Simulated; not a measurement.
# Pt3In3Gd3, r2SCAN: a self-consistent calculation at fixed positions

Program: an electronic-structure code (development build), plane waves with its own PAW datasets. The cell is a slab in vacuum. It was generated, and needn't be a real material.

## Input

Lengths are in Å, energies in eV and positions fractional. Keys for the starting density, mixing and convergence are left out.

```yaml
crystal:
  lattice:
    - [3.820249, 0.0, 0.0]
    - [0.030139, -7.382606, 0.0]
    - [0.0, 0.0, 21.85157805]
  atoms:
    - { symbol: Pt, position: [0.490018, 0.053731, 0.39756334] }
    - { symbol: In, position: [0.997475, 0.68394, 0.61101208] }
    - { symbol: In, position: [0.010059, 0.807723, 0.38898793] }
    - { symbol: In, position: [0.006375, 0.19656, 0.46528633] }
    - { symbol: Gd, position: [0.515008, 0.857555, 0.51307047] }
    - { symbol: Gd, position: [0.497259, 0.474534, 0.38966631] }
    - { symbol: Gd, position: [0.485845, 0.362603, 0.56076133] }
    - { symbol: Pt, position: [0.982342, 0.572688, 0.48740326] }
    - { symbol: Pt, position: [0.994482, 0.063768, 0.58622523] }
kpoints:
  mp_grid: { grid: [5, 3, 1], shift: [0.0, 0.5, 0.0] }
magnetization:
  spin_polarized: false
scf:
  occupations: { method: fermi_dirac, width: 0.0555 }
hamiltonian:
  pseudopotentials: { kind: paw }
  xc: r2scan
efield:
  axis: 3
  dipole_correction: true
basis:
  ecutwfc: 500
```

## Result

- Free energy: -82465.1104 eV per cell, -9162.7900 eV per atom (its zero depends on the PAW datasets)
- Energy extrapolated to zero smearing: -82465.0469 eV per cell
- Valence electrons: 147
- k-points at the start of the run: 8
- Spin: not polarised

Electrons near each atom are the smooth valence density's integral over a sphere (radii in Å: Pt 1.40, In 1.40, Gd 1.40). The spheres may overlap, only waves up to 11 Å⁻¹ are summed, and the values aren't ionic charges.

| Atom | Electrons |
|---|---|
| Pt 1 | 17.13 |
| In 2 | 11.48 |
| In 3 | 11.66 |
| In 4 | 11.75 |
| Gd 5 | 15.99 |
| Gd 6 | 15.91 |
| Gd 7 | 15.93 |
| Pt 8 | 17.22 |
| Pt 9 | 17.01 |

Long-wave Fourier components of the smooth valence density, as its integral over the cell times exp(-iG·r), in electrons:

| h k l | d, Å | Re | Im |
|---|---|---|---|
| 0 0 1 | 21.852 | -127 | -8.94 |
| 0 0 2 | 10.926 | 78.0 | 11.5 |
| 0 1 0 | 7.383 | 3.21 | 3.83 |
| 0 0 3 | 7.284 | -21.4 | -5.51 |
| 0 1 1 | 6.994 | -1.92 | -2.26 |
| 0 1 -1 | 6.994 | -2.51 | -2.48 |
| 0 1 2 | 6.117 | -1.52 | -0.99 |
| 0 1 -2 | 6.117 | 0.49 | -0.09 |
| 0 0 4 | 5.463 | -19.3 | -5.61 |
| 0 1 3 | 5.185 | 6.40 | 2.65 |
| 0 1 -3 | 5.185 | 2.16 | 0.69 |
| 0 1 4 | 4.391 | -11.0 | -0.05 |
| 0 1 -4 | 4.391 | -4.99 | 2.88 |
| 0 0 5 | 4.370 | 32.7 | 15.4 |

This state isn't known to be the ground state.
